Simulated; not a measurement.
# F5YCs2Na, r2SCAN: a self-consistent calculation at fixed positions

Program: an electronic-structure code (development build), plane waves with its own PAW datasets. The cell is a crystal's, with a point defect. It was generated, and needn't be a real material.

## Input

Lengths are in Å, energies in eV and positions fractional. Keys for the starting density, mixing and convergence are left out.

```yaml
crystal:
  lattice:
    - [0.070497, 4.576203, 4.553484]
    - [4.403289, 0.086102, 4.537879]
    - [4.470715, 4.628025, 0.018675]
  atoms:
    - { symbol: F, position: [0.237728, 0.781345, 0.234396] }
    - { symbol: F, position: [0.229093, 0.799729, 0.761245] }
    - { symbol: F, position: [0.783732, 0.264824, 0.742749] }
    - { symbol: F, position: [0.263219, 0.266434, 0.71765] }
    - { symbol: F, position: [0.75526, 0.749144, 0.24782] }
    - { symbol: "Y", position: [0.004104, 0.998874, 0.989794] }
    - { symbol: Cs, position: [0.239256, 0.255966, 0.227753] }
    - { symbol: Cs, position: [0.773738, 0.729328, 0.716637] }
    - { symbol: Na, position: [0.495051, 0.485911, 0.509678] }
kpoints:
  mp_grid: { grid: [4, 4, 4], shift: [0.5, 0.0, 0.5] }
magnetization:
  spin_polarized: false
scf:
  occupations: { method: fermi_dirac }
  lower_state_search: "off"
hamiltonian:
  pseudopotentials: { kind: paw }
  xc: r2scan
basis:
  ecutwfc: 500
```

## Result

- Free energy: -20782.5492 eV per cell, -2309.1721 eV per atom (its zero depends on the PAW datasets)
- Energy extrapolated to zero smearing: -20782.5166 eV per cell
- Valence electrons: 73
- k-points at the start of the run: 32
- Spin: not polarised

Electrons near each atom are the smooth valence density's integral over a sphere (radii in Å: F 0.96, Y 1.40, Cs 1.40, Na 1.40). The spheres may overlap, only waves up to 11 Å⁻¹ are summed, and the values aren't ionic charges.

| Atom | Electrons |
|---|---|
| F 1 | 6.74 |
| F 2 | 6.82 |
| F 3 | 6.75 |
| F 4 | 6.73 |
| F 5 | 6.73 |
| Y 6 | 9.22 |
| Cs 7 | 6.70 |
| Cs 8 | 6.71 |
| Na 9 | 8.41 |

Long-wave Fourier components of the smooth valence density, as its integral over the cell times exp(-iG·r), in electrons:

| h k l | d, Å | Re | Im |
|---|---|---|---|
| 1 1 1 | 5.261 | 3.72 | 5.87 |
| 0 0 1 | 5.232 | -0.69 | 7.20 |
| 1 0 0 | 5.151 | 3.83 | -6.96 |
| 0 1 0 | 5.128 | 1.12 | 5.32 |
| 1 0 1 | 4.557 | 11.1 | -0.36 |
| 1 1 0 | 4.536 | 10.4 | -1.79 |
| 0 1 1 | 4.400 | 24.2 | 0.67 |
| 2 1 1 | 3.227 | 2.60 | 3.94 |
| 1 1 2 | 3.215 | 13.3 | 6.82 |
| 0 1 -1 | 3.203 | 2.24 | 2.69 |
| 1 2 1 | 3.159 | 13.3 | 3.14 |
| 1 0 -1 | 3.158 | 13.1 | -2.10 |
| 1 -1 0 | 3.118 | 13.6 | -4.52 |
| 2 1 2 | 2.768 | -2.44 | 5.94 |

This state isn't known to be the ground state.
